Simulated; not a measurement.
# As2Na6, PBE: a self-consistent calculation at fixed positions

Program: an electronic-structure code (development build), plane waves with its own PAW datasets. The cell is disordered. It was generated, and needn't be a real material.

## Input

Lengths are in Å, energies in eV and positions fractional. Keys for the starting density, mixing and convergence are left out.

```yaml
crystal:
  lattice:
    - [6.281046, -0.351824, 1.738934]
    - [0.901956, 6.462878, -0.208213]
    - [0.440931, -1.140835, 5.69411]
  atoms:
    - { symbol: As, position: [0.939631, 0.046655, 0.646451] }
    - { symbol: As, position: [0.48822, 0.641066, 0.260553] }
    - { symbol: Na, position: [0.177809, 0.400134, 0.559652] }
    - { symbol: Na, position: [0.961309, 0.340521, 0.119373] }
    - { symbol: Na, position: [0.194642, 0.853411, 0.89162] }
    - { symbol: Na, position: [0.630699, 0.046912, 0.380977] }
    - { symbol: Na, position: [0.714981, 0.677004, 0.655942] }
    - { symbol: Na, position: [0.483775, 0.219295, 0.977117] }
kpoints:
  mp_grid: { grid: [3, 3, 4], shift: [0.5, 0.0, 0.0] }
magnetization:
  spin_polarized: false
scf:
  occupations: { method: fermi_dirac }
  lower_state_search: "off"
hamiltonian:
  pseudopotentials: { kind: paw }
  xc: pbe
basis:
  ecutwfc: 420
```

## Result

- Free energy: -18631.6972 eV per cell, -2328.9622 eV per atom (its zero depends on the PAW datasets)
- Energy extrapolated to zero smearing: -18631.6578 eV per cell
- Valence electrons: 84
- k-points at the start of the run: 19
- Spin: not polarised

Electrons near each atom are the smooth valence density's integral over a sphere (radii in Å: As 1.40, Na 1.40). The spheres may overlap, only waves up to 11 Å⁻¹ are summed, and the values aren't ionic charges.

| Atom | Electrons |
|---|---|
| As 1 | 13.86 |
| As 2 | 13.81 |
| Na 3 | 8.30 |
| Na 4 | 8.26 |
| Na 5 | 8.23 |
| Na 6 | 8.28 |
| Na 7 | 8.26 |
| Na 8 | 8.32 |

Long-wave Fourier components of the smooth valence density, as the integral over the cell of the density times exp(-iG·r), in electrons:

| h k l | d, Å | Re | Im |
|---|---|---|---|
| 0 1 0 | 6.297 | 4.17 | -1.52 |
| 1 0 0 | 6.052 | -2.14 | 4.20 |
| 0 0 1 | 5.288 | -6.72 | 2.11 |
| 1 0 1 | 4.998 | -3.57 | 11.6 |
| 1 1 0 | 4.755 | 8.13 | -4.73 |
| 0 1 -1 | 4.680 | -2.61 | -17.5 |
| 1 -1 1 | 4.145 | -0.81 | -9.75 |
| 1 -1 0 | 4.055 | 8.35 | 18.1 |
| 1 1 1 | 3.719 | -0.94 | -3.22 |
| 0 1 1 | 3.620 | -2.53 | 8.29 |
| 1 0 -1 | 3.408 | -5.37 | -26.4 |
| 1 1 -1 | 3.377 | 11.4 | -6.99 |
| 2 0 1 | 3.180 | 9.65 | -9.52 |
| 0 2 0 | 3.148 | -0.79 | -8.38 |

This state isn't known to be the ground state.
